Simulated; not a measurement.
# K3MnS, r2SCAN: a self-consistent calculation at fixed positions

Program: an electronic-structure code (development build), plane waves with its own PAW datasets. The system is an isolated atom, molecule or cluster in a periodic box.

## Input

Lengths are in Å, energies in eV and positions fractional. Keys for the starting density, mixing and convergence are left out.

```yaml
crystal:
  lattice:
    - [16.794824, 0.0, 0.0]
    - [0.0, 17.382626, 0.0]
    - [0.0, 0.0, 15.756373]
  atoms:
    - { symbol: K, position: [0.49661833, 0.467849119, 0.542603564] }
    - { symbol: K, position: [0.445543603, 0.663862284, 0.596967287] }
    - { symbol: K, position: [0.34790221, 0.336137716, 0.629168699] }
    - { symbol: Mn, position: [0.529576492, 0.356926794, 0.370831301], spin: 4.5 }
    - { symbol: S, position: [0.65209779, 0.414247399, 0.389220629] }
kpoints:
  mp_grid: { grid: [1, 1, 1], shift: [0.0, 0.0, 0.0] }
magnetization:
  spin_polarized: true
scf:
  occupations: { method: fermi_dirac }
hamiltonian:
  pseudopotentials: { kind: paw }
  xc: r2scan
basis:
  ecutwfc: 500
```

## Result

- Free energy: -9434.1908 eV per cell, -1886.8382 eV per atom (its zero depends on the PAW datasets)
- Energy extrapolated to zero smearing: -9434.1858 eV per cell
- Valence electrons: 48
- k-points at the start of the run: 1
- Spin: collinear
- Total spin moment of the cell: about 6.0 μB

Electrons near each atom are the smooth valence density's integral over a sphere (radii in Å: K 1.40, Mn 1.40, S 1.32). The spheres may overlap, only waves up to 11 Å⁻¹ are summed, and the values aren't ionic charges. The spin moments are the program's own, from other spheres that don't overlap.

| Atom | Electrons | Spin moment, μB |
|---|---|---|
| K 1 | 7.81 | 0.01 |
| K 2 | 7.79 | 0.12 |
| K 3 | 7.79 | -0.10 |
| Mn 4 | 13.78 | 4.25 |
| S 5 | 5.17 | 0.08 |

Long-wave Fourier components of the smooth valence density, as its integral over the cell times exp(-iG·r), in electrons:

| h k l | d, Å | Re | Im |
|---|---|---|---|
| 0 1 0 | 17.383 | -32.2 | -16.6 |
| 1 0 0 | 16.795 | -39.8 | -2.13 |
| 0 0 1 | 15.756 | -36.2 | -1.49 |
| 1 1 0 | 12.078 | 28.1 | 11.4 |
| 1 -1 0 | 12.078 | 25.6 | -12.9 |
| 0 1 1 | 11.674 | 16.0 | 13.1 |
| 0 1 -1 | 11.674 | 33.6 | 8.88 |
| 1 0 1 | 11.491 | 42.0 | 3.87 |
| 1 0 -1 | 11.491 | 18.6 | -0.93 |
| 1 1 1 | 9.586 | -20.1 | -15.2 |
| 1 1 -1 | 9.586 | -24.5 | 0.38 |
| 1 -1 1 | 9.586 | -36.5 | 12.3 |
| 1 -1 -1 | 9.586 | -2.83 | 4.83 |
| 0 2 0 | 8.691 | -0.18 | 22.1 |

This state isn't known to be the ground state.
